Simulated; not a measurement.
# F3Mo, r2SCAN with spin-orbit coupling: a self-consistent calculation at fixed positions

Program: an electronic-structure code (development build), plane waves with its own PAW datasets. The cell is strained, with displaced atoms. It was generated, and needn't be a real material.

## Input

Lengths are in Å, energies in eV and positions fractional. Keys for the starting density, mixing and convergence are left out.

```yaml
crystal:
  lattice:
    - [3.979127, 0.025611, -0.013806]
    - [0.025611, 4.008742, 0.001686]
    - [-0.013806, 0.001686, 4.030927]
  atoms:
    - { symbol: F, position: [0.519844, 0.973892, 0.97476] }
    - { symbol: F, position: [0.989882, 0.498167, 0.038414] }
    - { symbol: F, position: [0.983921, 0.039519, 0.516058] }
    - { symbol: Mo, position: [0.059276, 0.027486, 0.999514], spin: 2, spin_axis: [-0.00342, 0.00042, 0.99999] }
kpoints:
  mp_grid: { grid: [5, 5, 5], shift: [0.5, 0.0, 0.5] }
magnetization:
  noncollinear: true
  spin_orbit: true
scf:
  occupations: { method: fermi_dirac }
hamiltonian:
  pseudopotentials: { kind: paw_fr }
  xc: r2scan
basis:
  ecutwfc: 500
```

## Result

- Free energy: -7391.7887 eV per cell, -1847.9472 eV per atom (its zero depends on the PAW datasets)
- Energy extrapolated to zero smearing: -7391.7887 eV per cell
- Valence electrons: 35
- k-points at the start of the run: 125
- Spin: spinor wavefunctions
- Total spin moment of the cell: about (0.0, 0.0, 3.0) μB

Electrons near each atom are the smooth valence density's integral over a sphere (radii in Å: F 0.96, Mo 1.40). The spheres may overlap, only waves up to 11 Å⁻¹ are summed, and the values aren't ionic charges. The spin moments are the program's own, under a smooth weight round each atom that overlaps its neighbours', so an atom can show some of a neighbour's spin and they needn't add up to the total.

| Atom | Electrons | Spin moment (x, y, z), μB |
|---|---|---|
| F 1 | 6.84 | 0.00, 0.00, 0.41 |
| F 2 | 6.81 | 0.00, 0.00, 0.36 |
| F 3 | 6.80 | 0.00, 0.00, 0.34 |
| Mo 4 | 13.07 | -0.01, 0.00, 2.07 |

Long-wave Fourier components of the smooth valence density, as the integral over the cell of the density times exp(-iG·r), in electrons:

| h k l | d, Å | Re | Im |
|---|---|---|---|
| 0 0 1 | 4.031 | 15.5 | 0.15 |
| 0 1 0 | 4.008 | 15.3 | -2.22 |
| 1 0 0 | 3.979 | 15.0 | -1.67 |
| 0 1 1 | 2.844 | 2.00 | 3.51 |
| 1 1 0 | 2.842 | 0.78 | -5.20 |
| 1 0 -1 | 2.841 | 1.47 | -0.68 |
| 0 1 -1 | 2.841 | 2.01 | -1.81 |
| 1 0 1 | 2.822 | 1.29 | -3.75 |
| 1 -1 0 | 2.806 | 1.63 | 1.61 |
| 1 1 -1 | 2.328 | -8.77 | -3.69 |
| 1 1 1 | 2.318 | -8.68 | -1.97 |
| 1 -1 -1 | 2.309 | -7.13 | -2.50 |
| 1 -1 1 | 2.297 | -7.94 | -0.77 |
| 0 0 2 | 2.015 | 15.9 | -1.42 |

This state isn't known to be the ground state.
